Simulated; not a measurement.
# Ir2S4, PBE with spin-orbit coupling: a self-consistent calculation at fixed positions

Program: an electronic-structure code (development build), plane waves with its own PAW datasets. The cell is a known structure type with other elements put in, at an estimated volume. It was generated, and needn't be a real material.

## Input

Lengths are in Å, energies in eV and positions fractional. Keys for the starting density, mixing and convergence are left out.

```yaml
crystal:
  lattice:
    - [0.0, 3.631061, 3.631061]
    - [3.631061, 0.0, 3.631061]
    - [3.631061, 3.631061, 0.0]
  atoms:
    - { symbol: Ir, position: [0.0, 0.0, 0.0], spin: 1, spin_axis: [0.70711, 0.70711, 0.0] }
    - { symbol: Ir, position: [0.25, 0.25, 0.25], spin: 1, spin_axis: [0.70711, 0.70711, 0.0] }
    - { symbol: S, position: [0.625, 0.625, 0.625] }
    - { symbol: S, position: [0.125, 0.625, 0.625] }
    - { symbol: S, position: [0.625, 0.625, 0.125] }
    - { symbol: S, position: [0.625, 0.125, 0.625] }
kpoints:
  mp_grid: { grid: [4, 4, 4], shift: [0.0, 0.0, 0.0] }
magnetization:
  noncollinear: true
  spin_orbit: true
scf:
  occupations: { method: cold, width: 0.075 }
hamiltonian:
  pseudopotentials: { kind: paw_fr }
  xc: pbe
basis:
  ecutwfc: 420
```

## Result

- Free energy: -27532.7516 eV per cell, -4588.7919 eV per atom (its zero depends on the PAW datasets)
- Energy extrapolated to zero smearing: -27532.7523 eV per cell
- Valence electrons: 58
- k-points at the start of the run: 18
- Spin: spinor wavefunctions, with every site's spin moment under 0.01 μB

Electrons near each atom are the smooth valence density's integral over a sphere (radii in Å: Ir 1.40, S 1.32). The spheres may overlap, only waves up to 11 Å⁻¹ are summed, and the values aren't ionic charges.

| Atom | Electrons |
|---|---|
| Ir 1 | 15.48 |
| Ir 2 | 15.48 |
| S 3 | 5.19 |
| S 4 | 5.19 |
| S 5 | 5.19 |
| S 6 | 5.19 |

Long-wave Fourier components of the smooth valence density, as its integral over the cell times exp(-iG·r), in electrons:

| h k l | d, Å | Re | Im |
|---|---|---|---|
| 0 0 1 | 4.193 | 7.32 | -7.32 |
| 0 1 0 | 4.193 | 7.32 | -7.32 |
| 1 0 0 | 4.193 | 7.32 | -7.32 |
| 1 1 1 | 4.193 | 7.32 | 7.32 |
| 0 1 -1 | 2.567 | 16.7 | 0.00 |
| 1 0 -1 | 2.567 | 16.7 | 0.00 |
| 1 1 2 | 2.567 | 16.7 | 0.00 |
| 1 -1 0 | 2.567 | 16.7 | 0.00 |
| 1 2 1 | 2.567 | 16.7 | 0.00 |
| 2 1 1 | 2.567 | 16.7 | 0.00 |
| 0 1 2 | 2.190 | 8.27 | 8.27 |
| 0 2 1 | 2.190 | 8.27 | 8.27 |
| 1 0 2 | 2.190 | 8.27 | 8.27 |
| 1 1 -1 | 2.190 | 8.27 | -8.27 |

This state isn't known to be the ground state.
